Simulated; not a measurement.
# CoB2N2Se2, BLYP: a self-consistent calculation at fixed positions

Program: an electronic-structure code (development build), plane waves with its own PAW datasets. The cell is a known structure type with other elements put in, at an estimated volume. It was generated, and needn't be a real material.

## Input

Lengths are in Å, energies in eV and positions fractional. Keys for the starting density, mixing and convergence are left out.

```yaml
crystal:
  lattice:
    - [0.0, 3.833749, 0.0]
    - [5.452562, -1.916874, 0.0]
    - [1.734472, 0.0, -6.104282]
  atoms:
    - { symbol: Co, position: [0.0, 0.0, 0.0] }
    - { symbol: B, position: [0.76443, 0.52886, 0.78138] }
    - { symbol: B, position: [0.23557, 0.47114, 0.21862] }
    - { symbol: "N", position: [0.86195, 0.7239, 0.82706] }
    - { symbol: "N", position: [0.13805, 0.2761, 0.17294] }
    - { symbol: Se, position: [0.61852, 0.23704, 0.73194] }
    - { symbol: Se, position: [0.38148, 0.76296, 0.26806] }
kpoints:
  mp_grid: { grid: [5, 4, 3], shift: [0.0, 0.0, 0.5] }
magnetization:
  spin_polarized: false
scf:
  occupations: { method: fermi_dirac, width: 0.0157 }
  lower_state_search: "off"
hamiltonian:
  pseudopotentials: { kind: paw }
  xc: blyp
total_charge: -1
basis:
  ecutwfc: 420
```

## Result

- Free energy: -17170.0336 eV per cell, -2452.8619 eV per atom (its zero depends on the PAW datasets)
- Energy extrapolated to zero smearing: -17170.0336 eV per cell
- Valence electrons: 66
- k-points at the start of the run: 31
- Spin: not polarised

Electrons near each atom are the smooth valence density's integral over a sphere (radii in Å: Co 1.39, B 1.15, N 1.02, Se 1.40). The spheres may overlap, only waves up to 11 Å⁻¹ are summed, and the values aren't ionic charges.

| Atom | Electrons |
|---|---|
| Co 1 | 16.45 |
| B 2 | 4.69 |
| B 3 | 4.69 |
| N 4 | 5.21 |
| N 5 | 5.21 |
| Se 6 | 15.42 |
| Se 7 | 15.42 |

Long-wave Fourier components of the smooth valence density, as its integral over the cell times exp(-iG·r), in electrons:

| h k l | d, Å | Re | Im |
|---|---|---|---|
| 0 0 1 | 6.104 | 17.6 | 0.00 |
| 0 1 0 | 5.245 | 11.5 | 0.00 |
| 0 1 1 | 4.657 | 30.9 | 0.00 |
| 1 0 0 | 3.601 | 1.23 | 0.00 |
| 1 -1 0 | 3.601 | 1.23 | 0.00 |
| 0 1 -1 | 3.530 | -4.31 | 0.00 |
| 1 0 1 | 3.237 | -6.20 | 0.00 |
| 1 -1 -1 | 3.237 | -6.20 | 0.00 |
| 0 0 2 | 3.052 | -15.4 | 0.00 |
| 0 1 2 | 3.021 | 3.31 | 0.00 |
| 1 0 -1 | 2.981 | 38.4 | 0.00 |
| 1 -1 1 | 2.981 | 38.4 | 0.00 |
| 0 2 1 | 2.691 | 17.8 | 0.00 |
| 0 2 0 | 2.623 | -11.8 | 0.00 |

This state isn't known to be the ground state.
